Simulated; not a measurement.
# Pb6Th2, a composed functional: a self-consistent calculation at fixed positions

Program: an electronic-structure code (development build), plane waves with its own PAW datasets. The cell is disordered. It was generated, and needn't be a real material.

## Input

Lengths are in Å, energies in eV and positions fractional. Keys for the starting density, mixing and convergence are left out.

```yaml
crystal:
  lattice:
    - [6.631669, 0.658215, 1.021162]
    - [1.632783, 6.720361, -0.001133]
    - [-1.127882, -1.483118, 5.767334]
  atoms:
    - { symbol: Pb, position: [0.651418, 0.307749, 0.855894] }
    - { symbol: Pb, position: [0.575925, 0.060164, 0.310805] }
    - { symbol: Pb, position: [0.316076, 0.485275, 0.557554] }
    - { symbol: Pb, position: [0.148849, 0.108157, 0.060608] }
    - { symbol: Pb, position: [0.055084, 0.632723, 0.981737] }
    - { symbol: Pb, position: [0.827179, 0.503831, 0.285012] }
    - { symbol: Th, position: [0.588505, 0.828597, 0.75594] }
    - { symbol: Th, position: [0.056642, 0.964414, 0.506743] }
kpoints:
  mp_grid: { grid: [3, 3, 3], shift: [0.5, 0.0, 0.0] }
magnetization:
  spin_polarized: false
scf:
  occupations: { method: fermi_dirac }
  lower_state_search: "off"
hamiltonian:
  pseudopotentials: { kind: paw }
  xc: { exchange: { rpbe: 0.36, rpw86: 0.64 }, correlation: pbesol }
basis:
  ecutwfc: 420
```

## Result

- Free energy: -98531.0208 eV per cell, -12316.3776 eV per atom (its zero depends on the PAW datasets)
- Energy extrapolated to zero smearing: -98530.9110 eV per cell
- Valence electrons: 108
- k-points at the start of the run: 14
- Spin: not polarised

Electrons near each atom are the smooth valence density's integral over a sphere (radii in Å: Pb 1.40, Th 1.40). The spheres may overlap, only waves up to 11 Å⁻¹ are summed, and the values aren't ionic charges.

| Atom | Electrons |
|---|---|
| Pb 1 | 12.14 |
| Pb 2 | 12.16 |
| Pb 3 | 12.16 |
| Pb 4 | 12.18 |
| Pb 5 | 12.12 |
| Pb 6 | 12.15 |
| Th 7 | 8.52 |
| Th 8 | 8.51 |

Long-wave Fourier components of the smooth valence density, as its integral over the cell times exp(-iG·r), in electrons:

| h k l | d, Å | Re | Im |
|---|---|---|---|
| 1 0 0 | 6.368 | 2.29 | 2.80 |
| 0 1 0 | 6.280 | -2.64 | -5.09 |
| 0 0 1 | 5.812 | 3.54 | -2.92 |
| 1 1 0 | 5.434 | -2.18 | 6.32 |
| 0 1 -1 | 5.014 | 5.02 | 1.96 |
| 1 1 -1 | 4.471 | 3.92 | -21.9 |
| 1 0 1 | 4.364 | 14.9 | -7.34 |
| 1 0 -1 | 4.225 | 7.30 | 9.99 |
| 1 -1 0 | 3.887 | -8.23 | -11.3 |
| 0 1 1 | 3.776 | -3.12 | -8.34 |
| 1 1 1 | 3.606 | -10.9 | 6.04 |
| 1 -1 1 | 3.561 | -16.0 | -7.52 |
| 2 1 0 | 3.303 | 7.41 | -13.8 |
| 1 2 0 | 3.265 | -5.63 | -18.8 |

This state isn't known to be the ground state.
